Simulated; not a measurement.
# O4La2Co2, r2SCAN: a self-consistent calculation at fixed positions

Program: an electronic-structure code (development build), plane waves with its own PAW datasets. The cell is a known structure type with other elements put in, at an estimated volume. It was generated, and needn't be a real material.

## Input

Lengths are in Å, energies in eV and positions fractional. Keys for the starting density, mixing and convergence are left out.

```yaml
crystal:
  lattice:
    - [3.347594, 0.0, 0.0]
    - [-3.347594, 5.798202, 0.0]
    - [0.0, -1.93273, 5.550901]
  atoms:
    - { symbol: O, position: [0.2416, 0.2416, 0.7248] }
    - { symbol: O, position: [0.2416, 0.7416, 0.7248] }
    - { symbol: O, position: [0.7584, 0.2584, 0.2752] }
    - { symbol: O, position: [0.7584, 0.7584, 0.2752] }
    - { symbol: La, position: [0.0, 0.0, 0.0] }
    - { symbol: La, position: [0.0, 0.5, 0.0] }
    - { symbol: Co, position: [0.5, 0.0, 0.5], spin: 3.0 }
    - { symbol: Co, position: [0.5, 0.5, 0.5], spin: -3.0 }
kpoints:
  mp_grid: { grid: [6, 4, 3], shift: [0.0, 0.0, 0.0] }
magnetization:
  spin_polarized: true
scf:
  occupations: { method: tetrahedron }
hamiltonian:
  pseudopotentials: { kind: paw }
  xc: r2scan
basis:
  ecutwfc: 500
```

## Result

- Free energy: -25072.1012 eV per cell, -3134.0127 eV per atom (its zero depends on the PAW datasets)
- Valence electrons: 80
- k-points at the start of the run: 38
- Spin: collinear
- Total spin moment of the cell: about 0.0 μB

Electrons near each atom are the smooth valence density's integral over a sphere (radii in Å: O 0.95, La 1.40, Co 1.39). The spheres may overlap, only waves up to 11 Å⁻¹ are summed, and the values aren't ionic charges. The spin moments are the program's own, from other spheres that don't overlap.

| Atom | Electrons | Spin moment, μB |
|---|---|---|
| O 1 | 5.68 | 0.02 |
| O 2 | 5.68 | -0.02 |
| O 3 | 5.68 | -0.02 |
| O 4 | 5.68 | 0.02 |
| La 5 | 8.40 | -0.02 |
| La 6 | 8.40 | 0.02 |
| Co 7 | 16.12 | 2.11 |
| Co 8 | 16.12 | -2.11 |

Long-wave Fourier components of the smooth valence density, as its integral over the cell times exp(-iG·r), in electrons:

| h k l | d, Å | Re | Im |
|---|---|---|---|
| 0 0 1 | 5.551 | -18.6 | 0.00 |
| 1 0 0 | 2.856 | -16.2 | 0.00 |
| 1 -2 0 | 2.856 | -16.2 | 0.00 |
| 0 2 -1 | 2.856 | -16.2 | 0.00 |
| 0 0 2 | 2.776 | 14.8 | 0.00 |
| 0 2 0 | 2.738 | 13.9 | 0.00 |
| 1 0 -1 | 2.738 | 13.9 | 0.00 |
| 1 -2 1 | 2.738 | 13.9 | 0.00 |
| 1 0 1 | 2.379 | 41.7 | 0.00 |
| 1 -2 -1 | 2.379 | 41.7 | 0.00 |
| 0 2 -2 | 2.379 | 41.7 | 0.00 |
| 0 2 1 | 2.187 | -13.5 | 0.00 |
| 1 0 -2 | 2.187 | -13.5 | 0.00 |
| 1 -2 2 | 2.187 | -13.5 | 0.00 |

This state isn't known to be the ground state.
